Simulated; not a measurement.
# NdSe, r2SCAN +U with spin-orbit coupling: a self-consistent calculation at fixed positions

Program: an electronic-structure code (development build), plane waves with its own PAW datasets. The cell is a known structure type with other elements put in, at an estimated volume. It was generated, and needn't be a real material.

## Input

Lengths are in Å, energies in eV and positions fractional. Keys for the starting density, mixing and convergence are left out.

```yaml
crystal:
  lattice:
    - [0.0, 3.06245653, 3.06245653]
    - [3.06245653, 0.0, 3.06245653]
    - [3.06245653, 3.06245653, 0.0]
  atoms:
    - { symbol: Nd, position: [0.0, 0.0, 0.0] }
    - { symbol: Se, position: [0.5, 0.5, 0.5] }
kpoints:
  mp_grid: { grid: [5, 5, 5], shift: [0.0, 0.0, 0.0] }
magnetization:
  noncollinear: true
  spin_orbit: true
scf:
  occupations: { method: fermi_dirac, width: 0.0427 }
hamiltonian:
  pseudopotentials: { kind: paw_fr }
  xc: r2scan
  hubbard:
    projectors: all-electron-ortho-atomic
    sites: [{ species: Nd, l: f, u: 3.17, j: 0.39 }]
basis:
  ecutwfc: 500
```

## Result

- Free energy: -12804.8960 eV per cell, -6402.4480 eV per atom (its zero depends on the PAW datasets)
- Energy extrapolated to zero smearing: -12804.8882 eV per cell
- Valence electrons: 30
- k-points at the start of the run: 63 (the crystal's symmetry wasn't imposed)
- Spin: spinor wavefunctions, with every site's spin moment under 0.01 μB

Electrons near each atom are the smooth valence density's integral over a sphere (radii in Å: Nd 1.40, Se 1.40). The spheres may overlap, only waves up to 11 Å⁻¹ are summed, and the values aren't ionic charges.

| Atom | Electrons |
|---|---|
| Nd 1 | 11.54 |
| Se 2 | 15.13 |

Eigenvalues of the Hubbard occupation matrices (spin and orbital together):

- Nd 1 4f: 0.00 0.00 0.00 0.00 0.01 0.01 0.01 0.01 0.01 0.01 0.84 0.84 0.96 0.96

Long-wave Fourier components of the smooth valence density, as its integral over the cell times exp(-iG·r), in electrons:

| h k l | d, Å | Re | Im |
|---|---|---|---|
| 0 0 1 | 3.536 | -4.15 | 0.00 |
| 0 1 0 | 3.536 | -4.15 | 0.00 |
| 1 0 0 | 3.536 | -4.16 | 0.00 |
| 1 1 1 | 3.536 | -4.16 | 0.00 |
| 0 1 1 | 3.062 | 17.9 | 0.00 |
| 1 0 1 | 3.062 | 17.9 | 0.00 |
| 1 1 0 | 3.062 | 17.9 | 0.00 |
| 0 1 -1 | 2.166 | 12.3 | 0.00 |
| 1 0 -1 | 2.166 | 12.3 | 0.00 |
| 1 1 2 | 2.166 | 12.3 | 0.00 |
| 1 2 1 | 2.166 | 12.3 | 0.00 |
| 1 -1 0 | 2.166 | 12.3 | 0.00 |
| 2 1 1 | 2.166 | 12.3 | 0.00 |
| 1 1 -1 | 1.847 | -4.45 | 0.00 |

A later search on this cell and these settings reached a state 2023 meV per atom lower, so the state above isn't the ground state. An open f shell has many self-consistent states, and a run often ends in a higher one.
